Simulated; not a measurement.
# S2LuRb, r2SCAN: a self-consistent calculation at fixed positions

Program: an electronic-structure code (development build), plane waves with its own PAW datasets. The cell is a known structure type with other elements put in, at an estimated volume. It was generated, and needn't be a real material.

## Input

Lengths are in Å, energies in eV and positions fractional. Keys for the starting density, mixing and convergence are left out.

```yaml
crystal:
  lattice:
    - [2.077098, 3.597635, 0.0]
    - [-2.077098, 3.597635, 0.0]
    - [0.0, -2.398423, 7.581736]
  atoms:
    - { symbol: S, position: [0.23382, 0.23382, 0.70146] }
    - { symbol: S, position: [0.76618, 0.76618, 0.29854] }
    - { symbol: Lu, position: [0.5, 0.5, 0.5] }
    - { symbol: Rb, position: [0.0, 0.0, 0.0] }
kpoints:
  mp_grid: { grid: [5, 5, 3], shift: [0.5, 0.5, 0.0] }
magnetization:
  spin_polarized: false
scf:
  occupations: { method: cold, width: 0.1081 }
  lower_state_search: "off"
hamiltonian:
  pseudopotentials: { kind: paw }
  xc: r2scan
basis:
  ecutwfc: 500
```

## Result

- Free energy: -19841.4898 eV per cell, -4960.3725 eV per atom (its zero depends on the PAW datasets)
- Energy extrapolated to zero smearing: -19841.4898 eV per cell
- Valence electrons: 46
- k-points at the start of the run: 24
- Spin: not polarised

Electrons near each atom are the smooth valence density's integral over a sphere (radii in Å: S 1.32, Lu 1.40, Rb 1.40). The spheres may overlap, only waves up to 11 Å⁻¹ are summed, and the values aren't ionic charges.

| Atom | Electrons |
|---|---|
| S 1 | 5.35 |
| S 2 | 5.35 |
| Lu 3 | 22.63 |
| Rb 4 | 7.48 |

Long-wave Fourier components of the smooth valence density, as its integral over the cell times exp(-iG·r), in electrons:

| h k l | d, Å | Re | Im |
|---|---|---|---|
| 0 0 1 | 7.582 | -18.6 | 0.00 |
| 0 0 2 | 3.791 | 18.4 | 0.00 |
| 1 0 0 | 3.554 | -12.9 | 0.00 |
| 0 1 0 | 3.554 | -12.9 | 0.00 |
| 1 1 -1 | 3.554 | -12.9 | 0.00 |
| 1 0 -1 | 3.430 | 16.7 | 0.00 |
| 1 1 0 | 3.430 | 16.7 | 0.00 |
| 0 1 -1 | 3.430 | 16.7 | 0.00 |
| 1 0 1 | 3.040 | 26.6 | 0.00 |
| 1 1 -2 | 3.040 | 26.6 | 0.00 |
| 0 1 1 | 3.040 | 26.6 | 0.00 |
| 1 0 -2 | 2.822 | -10.4 | 0.00 |
| 1 1 1 | 2.822 | -10.4 | 0.00 |
| 0 1 -2 | 2.822 | -10.4 | 0.00 |

This state isn't known to be the ground state.
